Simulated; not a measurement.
# Ni2Tm2F12, r2SCAN +U: a self-consistent calculation at fixed positions

Program: an electronic-structure code (development build), plane waves with its own PAW datasets. The cell is a known structure type with other elements put in, at an estimated volume. It was generated, and needn't be a real material.

## Input

Lengths are in Å, energies in eV and positions fractional. Keys for the starting density, mixing and convergence are left out.

```yaml
crystal:
  lattice:
    - [3.536156, 5.245685, 0.0]
    - [3.536156, -5.245685, 0.0]
    - [0.0, 0.0, -5.03327]
  symmetry: { detect: false, time_reversal: true }
  atoms:
    - { symbol: Ni, position: [0.25, 0.75, 0.55642] }
    - { symbol: Ni, position: [0.75, 0.25, 0.44358] }
    - { symbol: Tm, position: [0.25, 0.25, 0.0] }
    - { symbol: Tm, position: [0.75, 0.75, 0.0] }
    - { symbol: F, position: [0.43, 0.57, 0.8443] }
    - { symbol: F, position: [0.07, 0.93, 0.8443] }
    - { symbol: F, position: [0.57, 0.43, 0.1557] }
    - { symbol: F, position: [0.93, 0.07, 0.1557] }
    - { symbol: F, position: [0.6779, 0.9341, 0.7459] }
    - { symbol: F, position: [0.8221, 0.5659, 0.7459] }
    - { symbol: F, position: [0.9341, 0.6779, 0.2541] }
    - { symbol: F, position: [0.5659, 0.8221, 0.2541] }
    - { symbol: F, position: [0.3221, 0.0659, 0.2541] }
    - { symbol: F, position: [0.1779, 0.4341, 0.2541] }
    - { symbol: F, position: [0.0659, 0.3221, 0.7459] }
    - { symbol: F, position: [0.4341, 0.1779, 0.7459] }
kpoints:
  mp_grid: { grid: [3, 3, 4], shift: [0.5, 0.5, 0.5] }
magnetization:
  spin_polarized: false
scf:
  occupations: { method: methfessel_paxton, width: 0.2339 }
hamiltonian:
  pseudopotentials: { kind: paw }
  xc: r2scan
  hubbard:
    projectors: all-electron-ortho-atomic
    sites:
      - { species: Ni, l: d, u_eff: 5.14 }
      - { species: Tm, l: f, u_eff: 3.1 }
basis:
  ecutwfc: 500
```

## Result

- Free energy: -47241.1589 eV per cell, -2952.5724 eV per atom (its zero depends on the PAW datasets)
- Energy extrapolated to zero smearing: -47241.1511 eV per cell
- Valence electrons: 166
- k-points at the start of the run: 18
- Spin: not polarised

Electrons near each atom are the smooth valence density's integral over a sphere (radii in Å: Ni 1.38, Tm 1.40, F 0.96). The spheres may overlap, only waves up to 11 Å⁻¹ are summed, and the values aren't ionic charges.

| Atom | Electrons |
|---|---|
| Ni 1 | 16.37 |
| Ni 2 | 16.37 |
| Tm 3 | 22.34 |
| Tm 4 | 22.34 |
| F 5 | 6.83 |
| F 6 | 6.82 |
| F 7 | 6.82 |
| F 8 | 6.83 |
| F 9 | 6.77 |
| F 10 | 6.77 |
| F 11 | 6.77 |
| F 12 | 6.77 |
| F 13 | 6.77 |
| F 14 | 6.77 |
| F 15 | 6.77 |
| F 16 | 6.77 |

Eigenvalues of the Hubbard occupation matrices (for one spin):

- Ni 1 3d: 0.13 0.99 1.00 1.00 1.00
- Ni 2 3d: 0.13 0.99 1.00 1.00 1.00
- Tm 3 4f: 0.16 0.72 0.99 0.99 0.99 0.99 1.00
- Tm 4 4f: 0.16 0.72 0.99 0.99 0.99 0.99 1.00

Long-wave Fourier components of the smooth valence density, as its integral over the cell times exp(-iG·r), in electrons:

| h k l | d, Å | Re | Im |
|---|---|---|---|
| 1 -1 0 | 5.246 | 22.0 | 0.00 |
| 0 0 1 | 5.033 | 22.3 | 0.00 |
| 0 1 1 | 3.819 | -6.61 | -0.06 |
| 0 1 -1 | 3.819 | 6.61 | 0.06 |
| 1 0 1 | 3.819 | 6.61 | -0.06 |
| 1 0 -1 | 3.819 | -6.61 | 0.06 |
| 1 -1 1 | 3.632 | 69.6 | 0.04 |
| 1 -1 -1 | 3.632 | 69.6 | 0.04 |
| 1 1 0 | 3.536 | -18.1 | 0.00 |
| 0 2 0 | 2.932 | -41.7 | -0.01 |
| 2 0 0 | 2.932 | -41.7 | 0.01 |
| 1 1 1 | 2.893 | -42.0 | 0.00 |
| 1 1 -1 | 2.893 | -42.0 | 0.00 |
| 1 -2 1 | 2.661 | -1.67 | 0.12 |

This state isn't known to be the ground state.
